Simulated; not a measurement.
# Li2Nb2O6, r2SCAN: a self-consistent calculation at fixed positions

Program: an electronic-structure code (development build), plane waves with its own PAW datasets. The cell is a slab in vacuum. It was generated, and needn't be a real material.

## Input

Lengths are in Å, energies in eV and positions fractional. Keys for the starting density, mixing and convergence are left out.

```yaml
crystal:
  lattice:
    - [5.230389, 0.0, 0.0]
    - [2.663876, 4.580687, 0.0]
    - [0.0, 0.0, 13.979145]
  atoms:
    - { symbol: Li, position: [0.179379, 0.235797, 0.038729] }
    - { symbol: Li, position: [0.555444, 0.505957, 0.190145] }
    - { symbol: Nb, position: [0.863523, 0.882651, 0.125313] }
    - { symbol: Nb, position: [0.21386, 0.173978, 0.28976] }
    - { symbol: O, position: [0.909081, 0.173616, 0.193598] }
    - { symbol: O, position: [0.5348, 0.932331, 0.201533] }
    - { symbol: O, position: [0.124507, 0.551401, 0.200699] }
    - { symbol: O, position: [0.837056, 0.598737, 0.051297] }
    - { symbol: O, position: [0.226064, 0.783981, 0.050689] }
    - { symbol: O, position: [0.623462, 0.191411, 0.043765] }
kpoints:
  mp_grid: { grid: [4, 4, 1], shift: [0.0, 0.0, 0.0] }
magnetization:
  spin_polarized: false
scf:
  occupations: { method: methfessel_paxton, width: 0.0102 }
  lower_state_search: "off"
hamiltonian:
  pseudopotentials: { kind: paw }
  xc: r2scan
basis:
  ecutwfc: 500
```

## Result

- Free energy: -12946.2277 eV per cell, -1294.6228 eV per atom (its zero depends on the PAW datasets)
- Energy extrapolated to zero smearing: -12946.2275 eV per cell
- Valence electrons: 68
- k-points at the start of the run: 10
- Spin: not polarised

Electrons near each atom are the smooth valence density's integral over a sphere (radii in Å: Li 1.40, Nb 1.40, O 0.95). The spheres may overlap, only waves up to 11 Å⁻¹ are summed, and the values aren't ionic charges.

| Atom | Electrons |
|---|---|
| Li 1 | 2.90 |
| Li 2 | 3.23 |
| Nb 3 | 12.68 |
| Nb 4 | 11.18 |
| O 5 | 5.74 |
| O 6 | 5.75 |
| O 7 | 5.68 |
| O 8 | 5.60 |
| O 9 | 5.49 |
| O 10 | 5.60 |

Long-wave Fourier components of the smooth valence density, as its integral over the cell times exp(-iG·r), in electrons:

| h k l | d, Å | Re | Im |
|---|---|---|---|
| 0 0 1 | 13.979 | 32.5 | -46.4 |
| 0 0 2 | 6.990 | -8.83 | -29.2 |
| 0 0 3 | 4.660 | -4.25 | -3.80 |
| 0 1 0 | 4.581 | 9.98 | -1.52 |
| 1 1 0 | 4.563 | -7.44 | 4.89 |
| 1 0 0 | 4.521 | 9.78 | 0.14 |
| 0 1 1 | 4.353 | -0.87 | -1.55 |
| 0 1 -1 | 4.353 | 5.91 | 15.1 |
| 1 1 1 | 4.338 | 3.56 | 16.5 |
| 1 1 -1 | 4.338 | 0.96 | 1.41 |
| 1 0 1 | 4.302 | 2.13 | 1.04 |
| 1 0 -1 | 4.302 | 7.01 | 15.8 |
| 0 1 2 | 3.831 | 5.19 | 3.94 |
| 0 1 -2 | 3.831 | -13.7 | 10.7 |

This state isn't known to be the ground state.
